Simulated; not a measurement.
# Mn4As4, r2SCAN: a self-consistent calculation at fixed positions

Program: an electronic-structure code (development build), plane waves with its own PAW datasets. The cell is strained, with displaced atoms. It was generated, and needn't be a real material.

## Input

Lengths are in Å, energies in eV and positions fractional. Keys for the starting density, mixing and convergence are left out.

```yaml
crystal:
  lattice:
    - [5.453875, 0.153208, 0.105345]
    - [0.095187, 3.5633, -0.10735]
    - [0.117001, -0.191902, 6.030498]
  atoms:
    - { symbol: Mn, position: [0.022767, 0.120656, 0.243893] }
    - { symbol: Mn, position: [0.474804, 0.802888, 0.685621] }
    - { symbol: Mn, position: [0.513139, 0.216638, 0.308486] }
    - { symbol: Mn, position: [0.975756, 0.699912, 0.814502] }
    - { symbol: As, position: [0.220984, 0.258629, 0.523774] }
    - { symbol: As, position: [0.299972, 0.613363, 0.041217] }
    - { symbol: As, position: [0.717905, 0.201993, 0.898959] }
    - { symbol: As, position: [0.783533, 0.742276, 0.49543] }
kpoints:
  mp_grid: { grid: [4, 5, 3], shift: [0.5, 0.5, 0.0] }
magnetization:
  spin_polarized: false
scf:
  occupations: { method: fermi_dirac }
  lower_state_search: "off"
hamiltonian:
  pseudopotentials: { kind: paw }
  xc: r2scan
basis:
  ecutwfc: 500
```

## Result

- Free energy: -35068.9800 eV per cell, -4383.6225 eV per atom (its zero depends on the PAW datasets)
- Energy extrapolated to zero smearing: -35068.7677 eV per cell
- Valence electrons: 120
- k-points at the start of the run: 30
- Spin: not polarised

Electrons near each atom are the smooth valence density's integral over a sphere (radii in Å: Mn 1.40, As 1.40). The spheres may overlap, only waves up to 11 Å⁻¹ are summed, and the values aren't ionic charges.

| Atom | Electrons |
|---|---|
| Mn 1 | 14.87 |
| Mn 2 | 15.34 |
| Mn 3 | 15.02 |
| Mn 4 | 15.14 |
| As 5 | 15.02 |
| As 6 | 14.34 |
| As 7 | 14.46 |
| As 8 | 14.87 |

Long-wave Fourier components of the smooth valence density, as its integral over the cell times exp(-iG·r), in electrons:

| h k l | d, Å | Re | Im |
|---|---|---|---|
| 0 0 1 | 6.018 | -7.27 | 4.83 |
| 1 0 0 | 5.444 | -1.63 | -0.59 |
| 1 0 1 | 4.123 | -4.23 | -1.46 |
| 1 0 -1 | 3.957 | 12.6 | 0.42 |
| 0 1 0 | 3.554 | 4.71 | -0.64 |
| 0 1 -1 | 3.149 | 19.2 | 7.99 |
| 1 1 0 | 3.056 | -4.02 | 11.7 |
| 0 0 2 | 3.009 | -1.12 | 8.54 |
| 0 1 1 | 2.978 | -32.7 | -3.76 |
| 1 -1 0 | 2.902 | 4.49 | 4.81 |
| 1 1 -1 | 2.760 | 31.8 | 20.6 |
| 2 0 0 | 2.722 | 4.02 | 3.97 |
| 1 -1 1 | 2.693 | -27.4 | -8.91 |
| 1 1 1 | 2.691 | 33.2 | 2.53 |

This state isn't known to be the ground state.
